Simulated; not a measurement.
# P2Co2Nb8, r2SCAN: a self-consistent calculation at fixed positions

Program: an electronic-structure code (development build), plane waves with its own PAW datasets. The cell is disordered. It was generated, and needn't be a real material.

## Input

Lengths are in Å, energies in eV and positions fractional. Keys for the starting density, mixing and convergence are left out.

```yaml
crystal:
  lattice:
    - [6.787205, -0.740643, -0.548519]
    - [0.417142, 5.562514, -0.242558]
    - [-0.795678, -0.00972, 4.991406]
  atoms:
    - { symbol: P, position: [0.995218, 0.363886, 0.483556] }
    - { symbol: P, position: [0.024948, 0.446823, 0.877709] }
    - { symbol: Co, position: [0.473894, 0.477012, 0.015503] }
    - { symbol: Co, position: [0.633014, 0.808535, 0.973166] }
    - { symbol: Nb, position: [0.343852, 0.67568, 0.59468] }
    - { symbol: Nb, position: [0.313639, 0.847798, 0.110654] }
    - { symbol: Nb, position: [0.243808, 0.297461, 0.241096] }
    - { symbol: Nb, position: [0.661439, 0.08832, 0.545008] }
    - { symbol: Nb, position: [0.971496, 0.709498, 0.230344] }
    - { symbol: Nb, position: [0.860619, 0.151129, 0.069532] }
    - { symbol: Nb, position: [0.756112, 0.626441, 0.59373] }
    - { symbol: Nb, position: [0.316492, 0.137053, 0.722129] }
kpoints:
  mp_grid: { grid: [3, 3, 4], shift: [0.5, 0.0, 0.0] }
magnetization:
  spin_polarized: false
scf:
  occupations: { method: fermi_dirac }
  lower_state_search: "off"
hamiltonian:
  pseudopotentials: { kind: paw }
  xc: r2scan
total_charge: -2
basis:
  ecutwfc: 500
```

## Result

- Free energy: -48247.4145 eV per cell, -4020.6179 eV per atom (its zero depends on the PAW datasets)
- Energy extrapolated to zero smearing: -48247.2499 eV per cell
- Valence electrons: 150
- k-points at the start of the run: 19
- Spin: not polarised

Electrons near each atom are the smooth valence density's integral over a sphere (radii in Å: P 1.39, Co 1.39, Nb 1.40). The spheres may overlap, only waves up to 11 Å⁻¹ are summed, and the values aren't ionic charges.

| Atom | Electrons |
|---|---|
| P 1 | 6.05 |
| P 2 | 5.99 |
| Co 3 | 17.38 |
| Co 4 | 17.62 |
| Nb 5 | 11.97 |
| Nb 6 | 11.93 |
| Nb 7 | 12.29 |
| Nb 8 | 11.59 |
| Nb 9 | 12.05 |
| Nb 10 | 12.00 |
| Nb 11 | 11.87 |
| Nb 12 | 11.90 |

Long-wave Fourier components of the smooth valence density, as its integral over the cell times exp(-iG·r), in electrons:

| h k l | d, Å | Re | Im |
|---|---|---|---|
| 1 0 0 | 6.651 | -20.3 | -1.12 |
| 0 1 0 | 5.569 | -5.46 | 11.8 |
| 0 0 1 | 4.902 | 19.6 | -3.74 |
| 1 0 -1 | 4.487 | -4.93 | 16.3 |
| 1 -1 0 | 4.367 | 10.5 | 15.0 |
| 1 1 0 | 4.179 | -9.86 | -2.19 |
| 0 1 -1 | 3.805 | -0.31 | 3.76 |
| 0 1 1 | 3.566 | -1.53 | 7.95 |
| 1 0 1 | 3.563 | -17.6 | -13.5 |
| 1 1 -1 | 3.546 | -0.03 | 0.33 |
| 1 -1 -1 | 3.444 | 17.3 | 13.5 |
| 2 0 0 | 3.326 | -10.5 | 12.1 |
| 2 0 -1 | 3.117 | 14.1 | 7.89 |
| 1 -1 1 | 3.104 | 16.3 | 12.2 |

This state isn't known to be the ground state.
